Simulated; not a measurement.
# GdB, a composed functional: a self-consistent calculation at fixed positions

Program: an electronic-structure code (development build), plane waves with its own PAW datasets. The system is an isolated atom, molecule or cluster in a periodic box.

## Input

Lengths are in Å, energies in eV and positions fractional. Keys for the starting density, mixing and convergence are left out.

```yaml
crystal:
  lattice:
    - [10.599787, 0.0, 0.0]
    - [0.0, 14.006833, 0.0]
    - [0.0, 0.0, 9.797683]
  atoms:
    - { symbol: Gd, position: [0.142271, 0.047393, 0.305508] }
    - { symbol: B, position: [0.311249, 0.829047, 0.373435] }
kpoints:
  mp_grid: { grid: [1, 1, 1], shift: [0.0, 0.0, 0.0] }
magnetization:
  spin_polarized: false
scf:
  occupations: { method: fermi_dirac }
  lower_state_search: "off"
hamiltonian:
  pseudopotentials: { kind: paw }
  xc: { exchange: { b88: 0.3, rpw86: 0.7 }, correlation: lyp }
basis:
  ecutwfc: 420
```

## Result

- Free energy: -9522.4648 eV per cell, -4761.2324 eV per atom (its zero depends on the PAW datasets)
- Energy extrapolated to zero smearing: -9522.2759 eV per cell
- Valence electrons: 21
- k-points at the start of the run: 1
- Spin: not polarised

Electrons near each atom are the smooth valence density's integral over a sphere (radii in Å: Gd 1.40, B 1.15). The spheres may overlap, only waves up to 11 Å⁻¹ are summed, and the values aren't ionic charges.

| Atom | Electrons |
|---|---|
| Gd 1 | 15.70 |
| B 2 | 1.93 |

Long-wave Fourier components of the smooth valence density, as its integral over the cell times exp(-iG·r), in electrons:

| h k l | d, Å | Re | Im |
|---|---|---|---|
| 0 1 0 | 14.007 | 17.9 | -2.40 |
| 1 0 0 | 10.600 | 9.41 | -15.8 |
| 0 0 1 | 9.798 | -7.70 | -17.7 |
| 1 1 0 | 8.452 | 7.78 | -17.3 |
| 1 -1 0 | 8.452 | 10.7 | -9.43 |
| 0 1 1 | 8.028 | -8.91 | -15.5 |
| 0 1 -1 | 8.028 | -3.45 | 15.3 |
| 1 0 1 | 7.195 | -16.0 | -2.66 |
| 1 0 -1 | 7.195 | 10.6 | 14.5 |
| 0 2 0 | 7.003 | 11.6 | -6.62 |
| 1 1 1 | 6.400 | -17.9 | -0.24 |
| 1 1 -1 | 6.400 | 11.7 | 12.7 |
| 1 -1 1 | 6.400 | -10.9 | -7.00 |
| 1 -1 -1 | 6.400 | 5.71 | 13.3 |

This state isn't known to be the ground state.
